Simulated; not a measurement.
# TiC, r2SCAN with spin-orbit coupling: a self-consistent calculation at fixed positions

Program: an electronic-structure code (development build), plane waves with its own PAW datasets. The cell is a known structure type with other elements put in, at an estimated volume. It was generated, and needn't be a real material.

## Input

Lengths are in Å, energies in eV and positions fractional. Keys for the starting density, mixing and convergence are left out.

```yaml
crystal:
  lattice:
    - [0.0, 2.19441, 2.19441]
    - [2.19441, 0.0, 2.19441]
    - [2.19441, 2.19441, 0.0]
  atoms:
    - { symbol: Ti, position: [0.0, 0.0, 0.0], spin: 1, spin_axis: [0.70711, 0.70711, 0.0] }
    - { symbol: C, position: [0.5, 0.5, 0.5] }
kpoints:
  mp_grid: { grid: [7, 7, 7], shift: [0.0, 0.0, 0.0] }
magnetization:
  noncollinear: true
  spin_orbit: true
scf:
  occupations: { method: fermi_dirac }
hamiltonian:
  pseudopotentials: { kind: paw_fr }
  xc: r2scan
basis:
  ecutwfc: 500
```

## Result

- Free energy: -2757.2039 eV per cell, -1378.6020 eV per atom (its zero depends on the PAW datasets)
- Energy extrapolated to zero smearing: -2757.1989 eV per cell
- Valence electrons: 16
- k-points at the start of the run: 64
- Spin: spinor wavefunctions, with every site's spin moment under 0.01 μB

Electrons near each atom are the smooth valence density's integral over a sphere (radii in Å: Ti 1.40, C 1.06). The spheres may overlap, only waves up to 11 Å⁻¹ are summed, and the values aren't ionic charges.

| Atom | Electrons |
|---|---|
| Ti 1 | 11.32 |
| C 2 | 3.89 |

Long-wave Fourier components of the smooth valence density, as its integral over the cell times exp(-iG·r), in electrons:

| h k l | d, Å | Re | Im |
|---|---|---|---|
| 0 0 1 | 2.534 | 4.28 | 0.00 |
| 0 1 0 | 2.534 | 4.28 | 0.00 |
| 1 0 0 | 2.534 | 4.28 | 0.00 |
| 1 1 1 | 2.534 | 4.28 | 0.00 |
| 0 1 1 | 2.194 | 6.86 | 0.00 |
| 1 0 1 | 2.194 | 6.86 | 0.00 |
| 1 1 0 | 2.194 | 6.86 | 0.00 |
| 0 1 -1 | 1.552 | 3.67 | 0.00 |
| 1 0 -1 | 1.552 | 3.67 | 0.00 |
| 1 1 2 | 1.552 | 3.67 | 0.00 |
| 1 2 1 | 1.552 | 3.67 | 0.00 |
| 1 -1 0 | 1.552 | 3.67 | 0.00 |
| 2 1 1 | 1.552 | 3.67 | 0.00 |
| 0 1 2 | 1.323 | 2.02 | 0.00 |

This state isn't known to be the ground state.
